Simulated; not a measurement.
# TiS2Li, r2SCAN: a self-consistent calculation at fixed positions

Program: an electronic-structure code (development build), plane waves with its own PAW datasets. The cell is disordered. It was generated, and needn't be a real material.

## Input

Lengths are in Å, energies in eV and positions fractional. Keys for the starting density, mixing and convergence are left out.

```yaml
crystal:
  lattice:
    - [4.30417, -0.360111, -0.752817]
    - [0.29771, 4.198484, 0.460797]
    - [0.339982, 0.454031, 3.255402]
  atoms:
    - { symbol: Ti, position: [0.182031, 0.802118, 0.049634] }
    - { symbol: S, position: [0.645286, 0.147209, 0.837454] }
    - { symbol: S, position: [0.678718, 0.501888, 0.225094] }
    - { symbol: Li, position: [0.124628, 0.349617, 0.650022] }
kpoints:
  mp_grid: { grid: [4, 5, 6], shift: [0.0, 0.0, 0.0] }
magnetization:
  spin_polarized: false
scf:
  occupations: { method: fermi_dirac }
  lower_state_search: "off"
hamiltonian:
  pseudopotentials: { kind: paw }
  xc: r2scan
basis:
  ecutwfc: 500
```

## Result

- Free energy: -4519.9394 eV per cell, -1129.9849 eV per atom (its zero depends on the PAW datasets)
- Energy extrapolated to zero smearing: -4519.8809 eV per cell
- Valence electrons: 27
- k-points at the start of the run: 62
- Spin: not polarised

Electrons near each atom are the smooth valence density's integral over a sphere (radii in Å: Ti 1.40, S 1.32, Li 1.40). The spheres may overlap, only waves up to 11 Å⁻¹ are summed, and the values aren't ionic charges.

| Atom | Electrons |
|---|---|
| Ti 1 | 10.88 |
| S 2 | 5.59 |
| S 3 | 5.61 |
| Li 4 | 3.42 |

Long-wave Fourier components of the smooth valence density, as the integral over the cell of the density times exp(-iG·r), in electrons:

| h k l | d, Å | Re | Im |
|---|---|---|---|
| 1 0 0 | 4.370 | 1.24 | -3.22 |
| 0 1 0 | 4.099 | 0.08 | 3.75 |
| 0 0 1 | 3.190 | 7.99 | -1.16 |
| 1 -1 0 | 3.007 | -6.49 | -5.46 |
| 1 1 0 | 2.972 | 7.02 | 0.56 |
| 0 1 1 | 2.891 | 8.09 | 8.30 |
| 1 0 -1 | 2.673 | 1.43 | -3.79 |
| 1 -1 -1 | 2.499 | -1.08 | -4.55 |
| 1 0 1 | 2.490 | 0.62 | -3.66 |
| 1 1 1 | 2.332 | 4.62 | -2.09 |
| 0 1 -1 | 2.259 | -1.14 | 4.39 |
| 2 0 0 | 2.185 | -4.49 | -7.50 |
| 0 2 0 | 2.049 | -3.78 | 3.47 |
| 1 1 -1 | 2.046 | 6.96 | 3.79 |

This state isn't known to be the ground state.
